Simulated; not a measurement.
# Cl8Li6Co, PBE +U: a self-consistent calculation at fixed positions

Program: an electronic-structure code (development build), plane waves with its own PAW datasets. The cell is a slab in vacuum. It was generated, and needn't be a real material.

## Input

Lengths are in Å, energies in eV and positions fractional. Keys for the starting density, mixing and convergence are left out.

```yaml
crystal:
  lattice:
    - [10.213258, 0.0, 0.0]
    - [-0.077935, -7.338315, 0.0]
    - [0.0, 0.0, 19.01258829]
  atoms:
    - { symbol: Cl, position: [0.906376, 0.116021, 0.4541549] }
    - { symbol: Cl, position: [0.381037, 0.614028, 0.46718127] }
    - { symbol: Cl, position: [0.403209, 0.154143, 0.4622969] }
    - { symbol: Cl, position: [0.885999, 0.635693, 0.44707222] }
    - { symbol: Cl, position: [0.645049, 0.380484, 0.54286364] }
    - { symbol: Cl, position: [0.134464, 0.353614, 0.54660626] }
    - { symbol: Cl, position: [0.640633, 0.855573, 0.53761311] }
    - { symbol: Cl, position: [0.125785, 0.869456, 0.55292778] }
    - { symbol: Li, position: [0.657738, 0.606501, 0.45993028] }
    - { symbol: Li, position: [0.64806, 0.129678, 0.46213546] }
    - { symbol: Li, position: [0.137668, 0.614395, 0.46019957] }
    - { symbol: Li, position: [0.136031, 0.109685, 0.45958061] }
    - { symbol: Li, position: [0.895656, 0.884873, 0.54622225] }
    - { symbol: Li, position: [0.396299, 0.850085, 0.5442685] }
    - { symbol: Co, position: [0.397566, 0.381443, 0.54580732] }
kpoints:
  mp_grid: { grid: [2, 3, 1], shift: [0.5, 0.5, 0.0] }
magnetization:
  spin_polarized: true
scf:
  occupations: { method: fermi_dirac }
hamiltonian:
  pseudopotentials: { kind: paw }
  xc: pbe
  hubbard:
    projectors: all-electron-ortho-atomic
    sites: [{ species: Co, l: d, u_eff: 2.97 }]
efield:
  axis: 3
  dipole_correction: true
basis:
  ecutwfc: 420
```

## Result

- Free energy: -15009.2010 eV per cell, -1000.6134 eV per atom (its zero depends on the PAW datasets)
- Energy extrapolated to zero smearing: -15009.1869 eV per cell
- Valence electrons: 91
- k-points at the start of the run: 3
- Spin: collinear
- Total spin moment of the cell: about 3.0 μB

Electrons near each atom are the smooth valence density's integral over a sphere (radii in Å: Cl 1.28, Li 1.40, Co 1.39). The spheres may overlap, only waves up to 11 Å⁻¹ are summed, and the values aren't ionic charges. The spin moments are the program's own, from other spheres that don't overlap.

| Atom | Electrons | Spin moment, μB |
|---|---|---|
| Cl 1 | 6.22 | 0.00 |
| Cl 2 | 6.29 | 0.05 |
| Cl 3 | 6.25 | 0.06 |
| Cl 4 | 6.21 | 0.00 |
| Cl 5 | 6.21 | 0.04 |
| Cl 6 | 6.16 | 0.03 |
| Cl 7 | 6.25 | 0.00 |
| Cl 8 | 6.23 | 0.00 |
| Li 9 | 2.80 | 0.00 |
| Li 10 | 2.59 | 0.00 |
| Li 11 | 2.52 | 0.00 |
| Li 12 | 2.64 | 0.00 |
| Li 13 | 2.59 | 0.00 |
| Li 14 | 2.59 | 0.00 |
| Co 15 | 15.97 | 2.52 |

Eigenvalues of the Hubbard occupation matrices (spin up; spin down):

- Co 15 3d: 0.99 1.00 1.00 1.00 1.00; 0.07 0.12 0.18 0.99 1.00

Long-wave Fourier components of the smooth valence density, as its integral over the cell times exp(-iG·r), in electrons:

| h k l | d, Å | Re | Im |
|---|---|---|---|
| 0 0 1 | 19.013 | -86.2 | 4.02 |
| 1 0 0 | 10.213 | -11.2 | -8.73 |
| 0 0 2 | 9.506 | 72.9 | -7.43 |
| 1 0 1 | 8.997 | 15.0 | 4.36 |
| 1 0 -1 | 8.997 | 7.16 | 12.4 |
| 0 1 0 | 7.338 | -9.28 | -7.41 |
| 1 0 2 | 6.958 | -17.7 | 0.12 |
| 1 0 -2 | 6.958 | -3.65 | -14.7 |
| 0 1 1 | 6.846 | 10.7 | 4.97 |
| 0 1 -1 | 6.846 | 6.94 | 9.27 |
| 0 0 3 | 6.338 | -53.9 | 9.77 |
| 1 -1 0 | 5.990 | 19.1 | -2.01 |
| 1 1 0 | 5.930 | 3.78 | 15.8 |
| 0 1 2 | 5.809 | -11.1 | -2.18 |

This state isn't known to be the ground state.
